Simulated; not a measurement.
# Pt4H16K8, a composed functional: a self-consistent calculation at fixed positions

Program: an electronic-structure code (development build), plane waves with its own PAW datasets. The cell is a slab in vacuum. It was generated, and needn't be a real material.

## Input

Lengths are in Å, energies in eV and positions fractional. Keys for the starting density, mixing and convergence are left out.

```yaml
crystal:
  lattice:
    - [5.619567, 0.0, 0.0]
    - [0.016739, 9.899005, 0.0]
    - [0.0, 0.0, 22.081888]
  atoms:
    - { symbol: Pt, position: [0.978287, 0.140501, 0.107706] }
    - { symbol: Pt, position: [0.983046, 0.475254, 0.313972] }
    - { symbol: Pt, position: [0.495623, 0.648607, 0.101604] }
    - { symbol: Pt, position: [0.492835, 0.977478, 0.318144] }
    - { symbol: H, position: [0.189255, 0.207625, 0.152159] }
    - { symbol: H, position: [0.19083, 0.552213, 0.359365] }
    - { symbol: H, position: [0.290166, 0.73464, 0.151399] }
    - { symbol: H, position: [0.290387, 0.042962, 0.359154] }
    - { symbol: H, position: [0.813034, 0.074197, 0.066396] }
    - { symbol: H, position: [0.74273, 0.399352, 0.2805] }
    - { symbol: H, position: [0.688692, 0.599638, 0.069396] }
    - { symbol: H, position: [0.700074, 0.931219, 0.275778] }
    - { symbol: H, position: [0.007761, 0.030266, 0.148878] }
    - { symbol: H, position: [0.0115, 0.337484, 0.361663] }
    - { symbol: H, position: [0.467223, 0.535997, 0.148311] }
    - { symbol: H, position: [0.498445, 0.868185, 0.345614] }
    - { symbol: H, position: [0.495882, 0.798225, 0.060576] }
    - { symbol: H, position: [0.467782, 0.104112, 0.272072] }
    - { symbol: H, position: [0.99378, 0.305618, 0.058616] }
    - { symbol: H, position: [0.999198, 0.611784, 0.266974] }
    - { symbol: K, position: [0.985295, 0.825744, 0.055231] }
    - { symbol: K, position: [0.968603, 0.145088, 0.263616] }
    - { symbol: K, position: [0.967564, 0.481672, 0.158027] }
    - { symbol: K, position: [0.003636, 0.821368, 0.370046] }
    - { symbol: K, position: [0.51237, 0.979155, 0.154092] }
    - { symbol: K, position: [0.510509, 0.30197, 0.357917] }
    - { symbol: K, position: [0.51338, 0.315894, 0.052006] }
    - { symbol: K, position: [0.475996, 0.64473, 0.259745] }
kpoints:
  mp_grid: { grid: [3, 2, 1], shift: [0.5, 0.0, 0.0] }
magnetization:
  spin_polarized: false
scf:
  occupations: { method: fermi_dirac, width: 0.0216 }
  lower_state_search: "off"
hamiltonian:
  pseudopotentials: { kind: paw }
  xc: { exchange: r2scan, correlation: pbesol }
basis:
  ecutwfc: 500
```

## Result

- Free energy: -62833.9795 eV per cell, -2244.0707 eV per atom (its zero depends on the PAW datasets)
- Energy extrapolated to zero smearing: -62833.9795 eV per cell
- Valence electrons: 160
- k-points at the start of the run: 4
- Spin: not polarised

Electrons near each atom are the smooth valence density's integral over a sphere (radii in Å: Pt 1.40, H 0.66, K 1.40). The spheres may overlap, only waves up to 11 Å⁻¹ are summed, and the values aren't ionic charges.

| Atom | Electrons |
|---|---|
| Pt 1 | 17.58 |
| Pt 2 | 17.19 |
| Pt 3 | 17.57 |
| Pt 4 | 17.90 |
| H 5 | 0.71 |
| H 6 | 0.68 |
| H 7 | 0.66 |
| H 8 | 0.75 |
| H 9 | 0.87 |
| H 10 | 0.70 |
| H 11 | 0.95 |
| H 12 | 0.78 |
| H 13 | 0.89 |
| H 14 | 0.67 |
| H 15 | 0.80 |
| H 16 | 1.24 |
| H 17 | 0.68 |
| H 18 | 0.75 |
| H 19 | 0.62 |
| H 20 | 0.69 |
| K 21 | 7.83 |
| K 22 | 7.84 |
| K 23 | 7.83 |
| K 24 | 7.81 |
| K 25 | 7.84 |
| K 26 | 7.84 |
| K 27 | 7.81 |
| K 28 | 7.83 |

Long-wave Fourier components of the smooth valence density, as its integral over the cell times exp(-iG·r), in electrons:

| h k l | d, Å | Re | Im |
|---|---|---|---|
| 0 0 1 | 22.082 | 30.5 | -118 |
| 0 0 2 | 11.041 | -30.3 | -16.7 |
| 0 1 0 | 9.899 | 2.58 | -0.22 |
| 0 1 1 | 9.033 | -1.29 | -0.71 |
| 0 1 -1 | 9.033 | 0.43 | 2.61 |
| 0 1 2 | 7.370 | 2.17 | 2.58 |
| 0 1 -2 | 7.370 | -0.83 | 1.69 |
| 0 0 3 | 7.361 | 31.0 | -32.7 |
| 0 1 3 | 5.907 | 2.62 | -4.53 |
| 0 1 -3 | 5.907 | -2.29 | 1.86 |
| 1 0 0 | 5.620 | -0.49 | 6.09 |
| 0 0 4 | 5.521 | -40.3 | -63.6 |
| 1 0 1 | 5.446 | 2.96 | 4.48 |
| 1 0 -1 | 5.446 | -4.69 | 4.41 |

This state isn't known to be the ground state.
